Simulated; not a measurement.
# TiLaF4, r2SCAN0: a self-consistent calculation at fixed positions

Program: an electronic-structure code (development build), plane waves with its own PAW datasets. The cell is a crystal's, with a point defect. It was generated, and needn't be a real material.

## Input

Lengths are in Å, energies in eV and positions fractional. Keys for the starting density, mixing and convergence are left out.

```yaml
crystal:
  lattice:
    - [-2.835286, 5.651543, 2.817872]
    - [2.838801, -0.00636, 2.834107]
    - [2.82537, 2.817278, 0.007071]
  atoms:
    - { symbol: Ti, position: [0.956617, 0.03583, 0.018755], spin: 1.0 }
    - { symbol: La, position: [0.457584, 0.432104, 0.016396], spin: 0.0 }
    - { symbol: F, position: [0.141024, 0.338965, 0.266842], spin: 0.0 }
    - { symbol: F, position: [0.592877, 0.848012, 0.326783], spin: 0.0 }
    - { symbol: F, position: [0.361553, 0.124637, 0.737936], spin: 0.0 }
    - { symbol: F, position: [0.899461, 0.750754, 0.640522], spin: 0.0 }
kpoints:
  mp_grid: { grid: [2, 3, 3], shift: [0, 0, 0] }
magnetization:
  spin_polarized: true
scf:
  occupations: { method: cold, width: 0.0862 }
hamiltonian:
  pseudopotentials: { kind: paw }
  xc: r2scan0
basis:
  ecutwfc: 500
```

## Result

The hybrid ran on the mesh above. Its free energy and density were then corrected to a 3×5×6 mesh, by adding the change that an r2SCAN run showed between the two meshes.

- Free energy: -12012.6706 eV per cell, -2002.1118 eV per atom (its zero depends on the PAW datasets)
- Valence electrons: 51
- k-points at the start of the run: 10
- Spin: collinear
- Total spin moment of the cell: about 2.9 μB

Electrons near each atom are the smooth valence density's integral over a sphere (radii in Å: Ti 1.40, La 1.40, F 0.96). The spheres may overlap, only waves up to 11 Å⁻¹ are summed, and the values aren't ionic charges. The spin moments are the program's own, from other spheres that don't overlap.

| Atom | Electrons | Spin moment, μB |
|---|---|---|
| Ti 1 | 10.62 | 1.50 |
| La 2 | 8.34 | 0.04 |
| F 3 | 6.82 | 0.03 |
| F 4 | 6.82 | 0.04 |
| F 5 | 6.83 | 0.02 |
| F 6 | 6.77 | 0.05 |

Long-wave Fourier components of the smooth valence density, as its integral over the cell times exp(-iG·r), in electrons:

| h k l | d, Å | Re | Im |
|---|---|---|---|
| 1 0 0 | 6.525 | 1.78 | -1.96 |
| 0 1 0 | 3.416 | 7.75 | -2.29 |
| 0 1 1 | 3.414 | 0.16 | -5.08 |
| 1 0 1 | 3.401 | 2.45 | -1.94 |
| 1 -1 0 | 3.275 | 16.9 | 3.74 |
| 1 1 1 | 3.265 | 11.6 | 2.20 |
| 2 0 0 | 3.263 | 12.4 | 6.62 |
| 0 0 1 | 3.254 | 4.93 | -2.06 |
| 1 -1 -1 | 2.831 | -11.2 | 2.68 |
| 1 1 0 | 2.826 | -8.89 | 3.96 |
| 2 0 1 | 2.823 | -10.9 | 3.23 |
| 2 -1 0 | 2.602 | 4.42 | 3.03 |
| 2 1 1 | 2.593 | 2.52 | -3.80 |
| 1 0 -1 | 2.587 | 2.40 | -1.56 |

This state isn't known to be the ground state. A hybrid can settle in a wrong state on a partly filled d or f shell, so these values are doubtful.
